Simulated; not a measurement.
# CaPrAu2Bi2, PBEsol: a self-consistent calculation at fixed positions

Program: an electronic-structure code (development build), plane waves with its own PAW datasets. The cell is a crystal's, with a point defect. It was generated, and needn't be a real material.

## Input

Lengths are in Å, energies in eV and positions fractional. Keys for the starting density, mixing and convergence are left out.

```yaml
crystal:
  lattice:
    - [-7.006842, 3.483383, 3.597329]
    - [3.431064, 0.027558, 3.425057]
    - [3.477729, 3.451107, -0.019108]
  atoms:
    - { symbol: Ca, position: [0.98191, 0.945064, 0.048551] }
    - { symbol: Pr, position: [0.486463, 0.447805, 0.560247] }
    - { symbol: Au, position: [0.126179, 0.360405, 0.412654] }
    - { symbol: Au, position: [0.639022, 0.905234, 0.857644] }
    - { symbol: Bi, position: [0.213069, 0.733533, 0.737225] }
    - { symbol: Bi, position: [0.765969, 0.282287, 0.201003] }
kpoints:
  mp_grid: { grid: [3, 4, 4], shift: [0.5, 0.0, 0.5] }
magnetization:
  spin_polarized: false
scf:
  occupations: { method: gaussian, width: 0.0889 }
  lower_state_search: "off"
hamiltonian:
  pseudopotentials: { kind: paw }
  xc: pbesol
basis:
  ecutwfc: 420
```

## Result

- Free energy: -59135.9635 eV per cell, -9855.9939 eV per atom (its zero depends on the PAW datasets)
- Energy extrapolated to zero smearing: -59135.9177 eV per cell
- Valence electrons: 91
- k-points at the start of the run: 24
- Spin: not polarised

Electrons near each atom are the smooth valence density's integral over a sphere (radii in Å: Ca 1.40, Pr 1.40, Au 1.40, Bi 1.40). The spheres may overlap, only waves up to 11 Å⁻¹ are summed, and the values aren't ionic charges.

| Atom | Electrons |
|---|---|
| Ca 1 | 8.56 |
| Pr 2 | 10.44 |
| Au 3 | 17.97 |
| Au 4 | 17.95 |
| Bi 5 | 12.92 |
| Bi 6 | 12.94 |

Long-wave Fourier components of the smooth valence density, as its integral over the cell times exp(-iG·r), in electrons:

| h k l | d, Å | Re | Im |
|---|---|---|---|
| 1 0 0 | 8.128 | 3.17 | 1.34 |
| 1 -1 -1 | 4.166 | -1.99 | -1.75 |
| 0 0 1 | 4.159 | -1.76 | 5.16 |
| 0 1 0 | 4.136 | -1.40 | -3.06 |
| 2 0 0 | 4.064 | -7.58 | -28.4 |
| 1 0 -1 | 4.017 | -6.66 | 37.0 |
| 0 1 1 | 3.989 | -2.35 | 25.4 |
| 1 -1 0 | 3.946 | -6.10 | 22.6 |
| 2 -1 -1 | 3.478 | 4.07 | 1.96 |
| 1 1 0 | 3.472 | 3.33 | 8.28 |
| 1 0 1 | 3.452 | 4.19 | 4.36 |
| 2 0 -1 | 3.221 | -11.7 | 4.75 |
| 1 1 1 | 3.189 | -3.67 | 0.12 |
| 2 -1 0 | 3.159 | -1.99 | -1.41 |

This state isn't known to be the ground state.
